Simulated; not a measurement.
# Se2CrAg, r2SCAN: a self-consistent calculation at fixed positions

Program: an electronic-structure code (development build), plane waves with its own PAW datasets. The cell is a crystal's, with a point defect. It was generated, and needn't be a real material.

## Input

Lengths are in Å, energies in eV and positions fractional. Keys for the starting density, mixing and convergence are left out.

```yaml
crystal:
  lattice:
    - [1.804349, 3.289336, -0.066889]
    - [-1.867902, 3.326029, -0.030019]
    - [-1.916745, 1.014639, 7.054704]
  atoms:
    - { symbol: Se, position: [0.145062, 0.728356, 0.430434] }
    - { symbol: Cr, position: [0.047201, 0.995883, 0.005994] }
    - { symbol: Se, position: [0.293261, 0.447123, 0.817129] }
    - { symbol: Ag, position: [0.702441, 0.565293, 0.165426] }
kpoints:
  mp_grid: { grid: [6, 6, 3], shift: [0.0, 0.5, 0.5] }
magnetization:
  spin_polarized: false
scf:
  occupations: { method: gaussian, width: 0.133 }
  lower_state_search: "off"
hamiltonian:
  pseudopotentials: { kind: paw }
  xc: r2scan
basis:
  ecutwfc: 500
```

## Result

- Free energy: -21939.9462 eV per cell, -5484.9866 eV per atom (its zero depends on the PAW datasets)
- Energy extrapolated to zero smearing: -21939.9105 eV per cell
- Valence electrons: 65
- k-points at the start of the run: 54
- Spin: not polarised

Electrons near each atom are the smooth valence density's integral over a sphere (radii in Å: Se 1.40, Cr 1.40, Ag 1.40). The spheres may overlap, only waves up to 11 Å⁻¹ are summed, and the values aren't ionic charges.

| Atom | Electrons |
|---|---|
| Se 1 | 14.81 |
| Cr 2 | 13.56 |
| Se 3 | 15.03 |
| Ag 4 | 18.30 |

Long-wave Fourier components of the smooth valence density, as the integral over the cell of the density times exp(-iG·r), in electrons:

| h k l | d, Å | Re | Im |
|---|---|---|---|
| 0 0 1 | 7.049 | 14.3 | -8.34 |
| 0 0 2 | 3.525 | 3.30 | 5.14 |
| 1 1 0 | 3.281 | 15.3 | 3.64 |
| 0 1 1 | 3.202 | 13.2 | -7.74 |
| 1 0 0 | 3.132 | 9.13 | -9.89 |
| 1 1 1 | 3.129 | -16.7 | -14.8 |
| 0 1 0 | 3.093 | -14.2 | 12.7 |
| 1 0 -1 | 3.075 | -16.6 | 9.58 |
| 1 1 -1 | 2.842 | 17.9 | -8.10 |
| 0 1 2 | 2.765 | 18.4 | 7.14 |
| 1 0 1 | 2.689 | 14.7 | 3.85 |
| 1 0 -2 | 2.583 | -7.00 | -11.2 |
| 1 1 2 | 2.568 | -9.12 | 6.26 |
| 0 1 -1 | 2.567 | -10.3 | -8.11 |

This state isn't known to be the ground state. Spin polarisation was switched off, and a magnetic state may lie much lower.
